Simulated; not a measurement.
# Ti2As2Te2, a composed functional: a self-consistent calculation at fixed positions

Program: an electronic-structure code (development build), plane waves with its own PAW datasets. The cell is strained, with displaced atoms. It was generated, and needn't be a real material.

## Input

Lengths are in Å, energies in eV and positions fractional. Keys for the starting density, mixing and convergence are left out.

```yaml
crystal:
  lattice:
    - [-0.057572, 5.306336, -0.083264]
    - [3.679695, -0.039188, -0.037615]
    - [1.878406, 2.735046, -6.647182]
  atoms:
    - { symbol: Ti, position: [0.115573, 0.614471, 0.76302] }
    - { symbol: Ti, position: [0.882636, 0.371912, 0.242405] }
    - { symbol: As, position: [0.255119, 0.980834, 0.003545] }
    - { symbol: As, position: [0.748663, 0.998867, 0.999678] }
    - { symbol: Te, position: [0.297926, 0.284232, 0.409964] }
    - { symbol: Te, position: [0.714687, 0.715569, 0.588118] }
kpoints:
  mp_grid: { grid: [4, 5, 3], shift: [0.0, 0.0, 0.5] }
magnetization:
  spin_polarized: false
scf:
  occupations: { method: fermi_dirac, width: 0.0213 }
  lower_state_search: "off"
hamiltonian:
  pseudopotentials: { kind: paw }
  xc: { exchange: r2scan, correlation: pbe }
basis:
  ecutwfc: 500
```

## Result

- Free energy: -28729.6616 eV per cell, -4788.2769 eV per atom (its zero depends on the PAW datasets)
- Energy extrapolated to zero smearing: -28729.6607 eV per cell
- Valence electrons: 86
- k-points at the start of the run: 31
- Spin: not polarised

Electrons near each atom are the smooth valence density's integral over a sphere (radii in Å: Ti 1.40, As 1.40, Te 1.40). The spheres may overlap, only waves up to 11 Å⁻¹ are summed, and the values aren't ionic charges.

| Atom | Electrons |
|---|---|
| Ti 1 | 10.69 |
| Ti 2 | 10.71 |
| As 3 | 14.11 |
| As 4 | 14.12 |
| Te 5 | 14.15 |
| Te 6 | 14.15 |

Long-wave Fourier components of the smooth valence density, as its integral over the cell times exp(-iG·r), in electrons:

| h k l | d, Å | Re | Im |
|---|---|---|---|
| 0 0 1 | 6.583 | 4.77 | -0.44 |
| 1 0 1 | 4.974 | 5.50 | 0.11 |
| 1 0 0 | 4.867 | 7.22 | 0.35 |
| 0 1 1 | 3.562 | 2.88 | 0.84 |
| 0 1 0 | 3.524 | 5.70 | 0.90 |
| 1 0 2 | 3.435 | 4.48 | -0.11 |
| 1 0 -1 | 3.330 | 5.18 | -0.90 |
| 0 0 2 | 3.292 | 14.8 | 0.20 |
| 1 -1 0 | 3.054 | 2.85 | -0.12 |
| 1 1 1 | 2.992 | 4.79 | -1.04 |
| 0 1 2 | 2.849 | 42.1 | 1.10 |
| 0 1 -1 | 2.791 | 39.9 | 1.86 |
| 1 -1 1 | 2.771 | -17.3 | 0.69 |
| 1 -1 -1 | 2.770 | -16.8 | 0.76 |

This state isn't known to be the ground state.
